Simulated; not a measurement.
# Bi4SrS7, a composed functional: a self-consistent calculation at fixed positions

Program: an electronic-structure code (development build), plane waves with its own PAW datasets. The cell is a slab in vacuum. It was generated, and needn't be a real material.

## Input

Lengths are in Å, energies in eV and positions fractional. Keys for the starting density, mixing and convergence are left out.

```yaml
crystal:
  lattice:
    - [4.144125, 0.0, 0.0]
    - [-2.173876, 6.576761, 0.0]
    - [0.0, 0.0, 27.82707103]
  atoms:
    - { symbol: Bi, position: [0.165929, 0.465159, 0.47817038] }
    - { symbol: Bi, position: [0.95095, 0.920727, 0.42597132] }
    - { symbol: Bi, position: [0.494648, 0.960835, 0.59573389] }
    - { symbol: Bi, position: [0.673784, 0.369881, 0.30545795] }
    - { symbol: Sr, position: [0.151936, 0.351082, 0.66556948] }
    - { symbol: S, position: [0.109386, 0.248449, 0.57264852] }
    - { symbol: S, position: [0.029965, 0.075455, 0.31328555] }
    - { symbol: S, position: [0.25368, 0.641342, 0.39555764] }
    - { symbol: S, position: [0.818739, 0.712587, 0.50984316] }
    - { symbol: S, position: [0.44509, 0.05223, 0.69454205] }
    - { symbol: S, position: [0.750846, 0.625347, 0.65096046] }
    - { symbol: S, position: [0.576028, 0.148734, 0.4458096] }
kpoints:
  mp_grid: { grid: [5, 3, 1], shift: [0.0, 0.5, 0.0] }
magnetization:
  spin_polarized: false
scf:
  occupations: { method: fermi_dirac }
  lower_state_search: "off"
hamiltonian:
  pseudopotentials: { kind: paw }
  xc: { exchange: r2scan, correlation: pbe }
efield:
  axis: 3
  dipole_correction: true
  amplitude: 0.13
basis:
  ecutwfc: 500
```

## Result

- Free energy: -59536.2394 eV per cell, -4961.3533 eV per atom (its zero depends on the PAW datasets)
- Energy extrapolated to zero smearing: -59536.1098 eV per cell
- Valence electrons: 112
- k-points at the start of the run: 8
- Spin: not polarised

Electrons near each atom are the smooth valence density's integral over a sphere (radii in Å: Bi 1.40, Sr 1.40, S 1.32). The spheres may overlap, only waves up to 11 Å⁻¹ are summed, and the values aren't ionic charges.

| Atom | Electrons |
|---|---|
| Bi 1 | 12.59 |
| Bi 2 | 12.63 |
| Bi 3 | 12.46 |
| Bi 4 | 12.53 |
| Sr 5 | 8.15 |
| S 6 | 5.28 |
| S 7 | 5.07 |
| S 8 | 5.30 |
| S 9 | 5.26 |
| S 10 | 5.12 |
| S 11 | 5.19 |
| S 12 | 5.36 |

Long-wave Fourier components of the smooth valence density, as its integral over the cell times exp(-iG·r), in electrons:

| h k l | d, Å | Re | Im |
|---|---|---|---|
| 0 0 1 | 27.827 | -79.7 | -3.41 |
| 0 0 2 | 13.914 | 16.9 | 1.81 |
| 0 0 3 | 9.276 | 17.1 | -1.09 |
| 0 0 4 | 6.957 | -7.57 | 9.36 |
| 0 1 0 | 6.577 | 2.15 | -10.0 |
| 0 1 1 | 6.400 | -5.99 | 6.89 |
| 0 1 -1 | 6.400 | 0.32 | -4.91 |
| 0 1 2 | 5.946 | 1.02 | 8.50 |
| 0 1 -2 | 5.946 | 4.03 | 17.7 |
| 0 0 5 | 5.565 | -9.70 | -22.1 |
| 0 1 3 | 5.365 | 12.2 | -11.7 |
| 0 1 -3 | 5.365 | -6.34 | -11.4 |
| 0 1 4 | 4.779 | -23.0 | -5.00 |
| 0 1 -4 | 4.779 | -4.44 | -5.37 |

This state isn't known to be the ground state.
